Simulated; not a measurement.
# Bi2Ba2Ag2, r2SCAN: a self-consistent calculation at fixed positions

Program: an electronic-structure code (development build), plane waves with its own PAW datasets. The cell is strained, with displaced atoms. It was generated, and needn't be a real material.

## Input

Lengths are in Å, energies in eV and positions fractional. Keys for the starting density, mixing and convergence are left out.

```yaml
crystal:
  lattice:
    - [2.503793, 4.215358, 0.045342]
    - [-2.497361, 4.211644, -0.038079]
    - [0.154042, 0.007743, 9.478547]
  atoms:
    - { symbol: Bi, position: [0.327264, 0.347832, 0.752059] }
    - { symbol: Bi, position: [0.677035, 0.659717, 0.245367] }
    - { symbol: Ba, position: [0.322979, 0.33969, 0.244762] }
    - { symbol: Ba, position: [0.670385, 0.661055, 0.739712] }
    - { symbol: Ag, position: [0.997507, 0.9934, 0.995862] }
    - { symbol: Ag, position: [0.985991, 0.004211, 0.497638] }
kpoints:
  mp_grid: { grid: [4, 4, 2], shift: [0.5, 0.5, 0.0] }
magnetization:
  spin_polarized: false
scf:
  occupations: { method: fermi_dirac }
  lower_state_search: "off"
hamiltonian:
  pseudopotentials: { kind: paw }
  xc: r2scan
basis:
  ecutwfc: 500
```

## Result

- Free energy: -51955.5994 eV per cell, -8659.2666 eV per atom (its zero depends on the PAW datasets)
- Energy extrapolated to zero smearing: -51955.5578 eV per cell
- Valence electrons: 88
- k-points at the start of the run: 16
- Spin: not polarised

Electrons near each atom are the smooth valence density's integral over a sphere (radii in Å: Bi 1.40, Ba 1.40, Ag 1.40). The spheres may overlap, only waves up to 11 Å⁻¹ are summed, and the values aren't ionic charges.

| Atom | Electrons |
|---|---|
| Bi 1 | 13.11 |
| Bi 2 | 13.11 |
| Ba 3 | 7.60 |
| Ba 4 | 7.60 |
| Ag 5 | 17.87 |
| Ag 6 | 17.88 |

Long-wave Fourier components of the smooth valence density, as the integral over the cell of the density times exp(-iG·r), in electrons:

| h k l | d, Å | Re | Im |
|---|---|---|---|
| 0 0 1 | 9.475 | 0.31 | 0.20 |
| 0 0 2 | 4.737 | -3.36 | -0.28 |
| 1 0 0 | 4.302 | 15.9 | 1.63 |
| 0 1 0 | 4.297 | 12.9 | 0.53 |
| 1 1 0 | 4.213 | 14.7 | 2.10 |
| 1 0 1 | 3.961 | 9.04 | -1.63 |
| 0 1 -1 | 3.954 | -8.40 | 0.94 |
| 1 0 -1 | 3.875 | -9.09 | -1.09 |
| 0 1 1 | 3.873 | 8.03 | 0.52 |
| 1 1 1 | 3.852 | -9.07 | 1.18 |
| 1 1 -1 | 3.848 | 8.80 | -0.76 |
| 1 0 2 | 3.232 | 38.7 | 2.94 |
| 0 1 -2 | 3.227 | 39.4 | -1.64 |
| 0 0 3 | 3.158 | -0.72 | 0.47 |

This state isn't known to be the ground state.
